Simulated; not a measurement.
# B2Ir3Er, PBE: a self-consistent calculation at fixed positions

Program: an electronic-structure code (development build), plane waves with its own PAW datasets. The cell is strained, with displaced atoms. It was generated, and needn't be a real material.

## Input

Lengths are in Å, energies in eV and positions fractional. Keys for the starting density, mixing and convergence are left out.

```yaml
crystal:
  lattice:
    - [5.255315, 0.021872, -0.047072]
    - [2.608695, -4.527934, -0.03556]
    - [0.090076, -0.007687, -3.032231]
  atoms:
    - { symbol: B, position: [0.339408, 0.323844, 0.950111] }
    - { symbol: B, position: [0.687404, 0.631539, 0.980829] }
    - { symbol: Ir, position: [0.482738, 0.477029, 0.510664] }
    - { symbol: Ir, position: [0.000568, 0.476825, 0.518595] }
    - { symbol: Ir, position: [0.499726, 0.011724, 0.51785] }
    - { symbol: Er, position: [0.017131, 0.997953, 0.987461] }
kpoints:
  mp_grid: { grid: [4, 4, 6], shift: [0.5, 0.5, 0.5] }
magnetization:
  spin_polarized: false
scf:
  occupations: { method: fermi_dirac }
  lower_state_search: "off"
hamiltonian:
  pseudopotentials: { kind: paw }
  xc: pbe
basis:
  ecutwfc: 420
```

## Result

- Free energy: -48204.8619 eV per cell, -8034.1437 eV per atom (its zero depends on the PAW datasets)
- Energy extrapolated to zero smearing: -48204.5711 eV per cell
- Valence electrons: 79
- k-points at the start of the run: 48
- Spin: not polarised

Electrons near each atom are the smooth valence density's integral over a sphere (radii in Å: B 1.15, Ir 1.40, Er 1.40). The spheres may overlap, only waves up to 11 Å⁻¹ are summed, and the values aren't ionic charges.

| Atom | Electrons |
|---|---|
| B 1 | 4.07 |
| B 2 | 3.37 |
| Ir 3 | 16.87 |
| Ir 4 | 16.78 |
| Ir 5 | 16.74 |
| Er 6 | 20.27 |

Long-wave Fourier components of the smooth valence density, as its integral over the cell times exp(-iG·r), in electrons:

| h k l | d, Å | Re | Im |
|---|---|---|---|
| 1 0 0 | 4.562 | 2.67 | -3.30 |
| 0 1 0 | 4.539 | 2.52 | -4.97 |
| 1 1 0 | 4.529 | 2.33 | 0.61 |
| 0 0 1 | 3.031 | -12.6 | 4.87 |
| 1 -1 0 | 2.631 | 6.58 | -1.81 |
| 2 1 0 | 2.626 | 6.99 | -7.66 |
| 1 2 0 | 2.612 | 6.93 | -0.34 |
| 1 1 1 | 2.562 | 20.2 | -3.44 |
| 1 0 1 | 2.562 | 20.5 | -0.10 |
| 0 1 1 | 2.527 | 20.2 | 3.15 |
| 0 1 -1 | 2.514 | 19.1 | 2.83 |
| 1 0 -1 | 2.490 | 19.3 | -0.57 |
| 1 1 -1 | 2.478 | 19.8 | -2.14 |
| 2 0 0 | 2.281 | 31.6 | -0.69 |

This state isn't known to be the ground state.
